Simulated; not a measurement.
# Fe4H4Sn4Ce4, LDA: a self-consistent calculation at fixed positions

Program: an electronic-structure code (development build), plane waves with its own PAW datasets. The cell is a known structure type with other elements put in, at an estimated volume. It was generated, and needn't be a real material.

## Input

Lengths are in Å, energies in eV and positions fractional. Keys for the starting density, mixing and convergence are left out.

```yaml
crystal:
  lattice:
    - [7.33427328, 0.0, 0.0]
    - [0.0, 8.5583403, 0.0]
    - [0.0, 0.0, 4.45649765]
  atoms:
    - { symbol: Fe, position: [0.7868, 0.8999, 0.233] }
    - { symbol: Fe, position: [0.2132, 0.1001, 0.733] }
    - { symbol: Fe, position: [0.7132, 0.3999, 0.733] }
    - { symbol: Fe, position: [0.2868, 0.6001, 0.233] }
    - { symbol: H, position: [0.4325, 0.0757, 0.768] }
    - { symbol: H, position: [0.5675, 0.9243, 0.268] }
    - { symbol: H, position: [0.0675, 0.5757, 0.268] }
    - { symbol: H, position: [0.9325, 0.4243, 0.768] }
    - { symbol: Sn, position: [0.6729, 0.5753, 0.259] }
    - { symbol: Sn, position: [0.3271, 0.4247, 0.759] }
    - { symbol: Sn, position: [0.8271, 0.0753, 0.759] }
    - { symbol: Sn, position: [0.1729, 0.9247, 0.259] }
    - { symbol: Ce, position: [0.01, 0.3063, 0.211] }
    - { symbol: Ce, position: [0.99, 0.6937, 0.711] }
    - { symbol: Ce, position: [0.49, 0.8063, 0.711] }
    - { symbol: Ce, position: [0.51, 0.1937, 0.211] }
kpoints:
  mp_grid: { grid: [3, 2, 4], shift: [0.5, 0.0, 0.5] }
magnetization:
  spin_polarized: false
scf:
  occupations: { method: gaussian, width: 0.0589 }
  lower_state_search: "off"
hamiltonian:
  pseudopotentials: { kind: paw }
  xc: lda
basis:
  ecutwfc: 420
```

## Result

- Free energy: -66855.3229 eV per cell, -4178.4577 eV per atom (its zero depends on the PAW datasets)
- Energy extrapolated to zero smearing: -66855.3028 eV per cell
- Valence electrons: 172
- k-points at the start of the run: 8
- Spin: not polarised

Electrons near each atom are the smooth valence density's integral over a sphere (radii in Å: Fe 1.40, H 0.66, Sn 1.40, Ce 1.40). The spheres may overlap, only waves up to 11 Å⁻¹ are summed, and the values aren't ionic charges.

| Atom | Electrons |
|---|---|
| Fe 1 | 15.70 |
| Fe 2 | 15.70 |
| Fe 3 | 15.70 |
| Fe 4 | 15.70 |
| H 5 | 0.68 |
| H 6 | 0.68 |
| H 7 | 0.68 |
| H 8 | 0.68 |
| Sn 9 | 12.39 |
| Sn 10 | 12.39 |
| Sn 11 | 12.39 |
| Sn 12 | 12.39 |
| Ce 13 | 9.33 |
| Ce 14 | 9.33 |
| Ce 15 | 9.33 |
| Ce 16 | 9.33 |

Long-wave Fourier components of the smooth valence density, as its integral over the cell times exp(-iG·r), in electrons:

| h k l | d, Å | Re | Im |
|---|---|---|---|
| 1 1 0 | 5.569 | 15.0 | 0.00 |
| 1 -1 0 | 5.569 | 15.0 | 0.00 |
| 0 2 0 | 4.279 | 21.0 | 0.00 |
| 0 1 1 | 3.953 | 26.1 | -4.07 |
| 0 1 -1 | 3.953 | -26.1 | -4.07 |
| 1 2 0 | 3.696 | -19.8 | 0.00 |
| 1 -2 0 | 3.696 | 19.8 | 0.00 |
| 2 0 0 | 3.667 | -41.0 | 0.00 |
| 1 1 1 | 3.480 | 11.5 | 5.81 |
| 1 1 -1 | 3.480 | -11.5 | 5.81 |
| 1 -1 1 | 3.480 | 11.5 | 5.81 |
| 1 -1 -1 | 3.480 | -11.5 | 5.81 |
| 2 1 0 | 3.371 | -0.85 | 0.00 |
| 2 -1 0 | 3.371 | 0.85 | 0.00 |

This state isn't known to be the ground state.
